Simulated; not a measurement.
# Li4Ir4F4, PBE: a self-consistent calculation at fixed positions

Program: an electronic-structure code (development build), plane waves with its own PAW datasets. The cell is a known structure type with other elements put in, then strained and with its atoms displaced. It was generated, and needn't be a real material.

## Input

Lengths are in Å, energies in eV and positions fractional. Keys for the starting density, mixing and convergence are left out.

```yaml
crystal:
  lattice:
    - [-0.038861, 4.803591, 3.137099]
    - [-0.010537, -4.770462, 3.087514]
    - [5.392635, -0.032757, -3.154573]
  atoms:
    - { symbol: Li, position: [0.491945, 0.489807, 0.982192] }
    - { symbol: Li, position: [0.989525, 0.536695, 0.490847] }
    - { symbol: Li, position: [0.982836, 0.443164, 0.971484] }
    - { symbol: Li, position: [0.038495, 0.079423, 0.487632] }
    - { symbol: Ir, position: [0.508304, 0.275067, 0.505476] }
    - { symbol: Ir, position: [0.238977, 0.981402, 0.990682] }
    - { symbol: Ir, position: [0.486276, 0.736725, 0.503416] }
    - { symbol: Ir, position: [0.718434, 0.041065, 0.966689] }
    - { symbol: F, position: [0.216112, 0.342454, 0.251659] }
    - { symbol: F, position: [0.50559, 0.920242, 0.204247] }
    - { symbol: F, position: [0.768148, 0.679059, 0.7157] }
    - { symbol: F, position: [0.460519, 0.060677, 0.744956] }
kpoints:
  mp_grid: { grid: [4, 4, 4], shift: [0.5, 0.5, 0.0] }
magnetization:
  spin_polarized: false
scf:
  occupations: { method: fermi_dirac }
  lower_state_search: "off"
hamiltonian:
  pseudopotentials: { kind: paw }
  xc: pbe
basis:
  ecutwfc: 420
```

## Result

- Free energy: -51774.5555 eV per cell, -4314.5463 eV per atom (its zero depends on the PAW datasets)
- Energy extrapolated to zero smearing: -51774.3886 eV per cell
- Valence electrons: 108
- k-points at the start of the run: 32
- Spin: not polarised

Electrons near each atom are the smooth valence density's integral over a sphere (radii in Å: Li 1.40, Ir 1.40, F 0.96). The spheres may overlap, only waves up to 11 Å⁻¹ are summed, and the values aren't ionic charges.

| Atom | Electrons |
|---|---|
| Li 1 | 2.58 |
| Li 2 | 2.75 |
| Li 3 | 3.22 |
| Li 4 | 2.68 |
| Ir 5 | 16.14 |
| Ir 6 | 16.00 |
| Ir 7 | 16.27 |
| Ir 8 | 16.46 |
| F 9 | 6.79 |
| F 10 | 6.76 |
| F 11 | 6.84 |
| F 12 | 6.92 |

Long-wave Fourier components of the smooth valence density, as its integral over the cell times exp(-iG·r), in electrons:

| h k l | d, Å | Re | Im |
|---|---|---|---|
| 0 0 1 | 5.367 | -0.14 | 5.05 |
| 1 -1 0 | 4.787 | -5.97 | -0.20 |
| 1 0 -1 | 4.742 | 31.6 | 1.40 |
| 0 1 -1 | 4.693 | 31.8 | -6.57 |
| 1 0 0 | 4.681 | -34.2 | -2.21 |
| 0 1 0 | 4.657 | 23.6 | -2.26 |
| 1 -1 -1 | 3.583 | -20.8 | 1.03 |
| 1 -1 1 | 3.562 | 2.68 | 0.28 |
| 1 1 -1 | 3.112 | 0.27 | 0.18 |
| 1 0 -2 | 2.978 | -8.86 | -4.02 |
| 0 1 -2 | 2.960 | 4.49 | -4.73 |
| 1 0 1 | 2.933 | 3.08 | -2.06 |
| 0 1 1 | 2.933 | 15.6 | 1.12 |
| 2 -1 -1 | 2.765 | -7.61 | -1.84 |

This state isn't known to be the ground state.
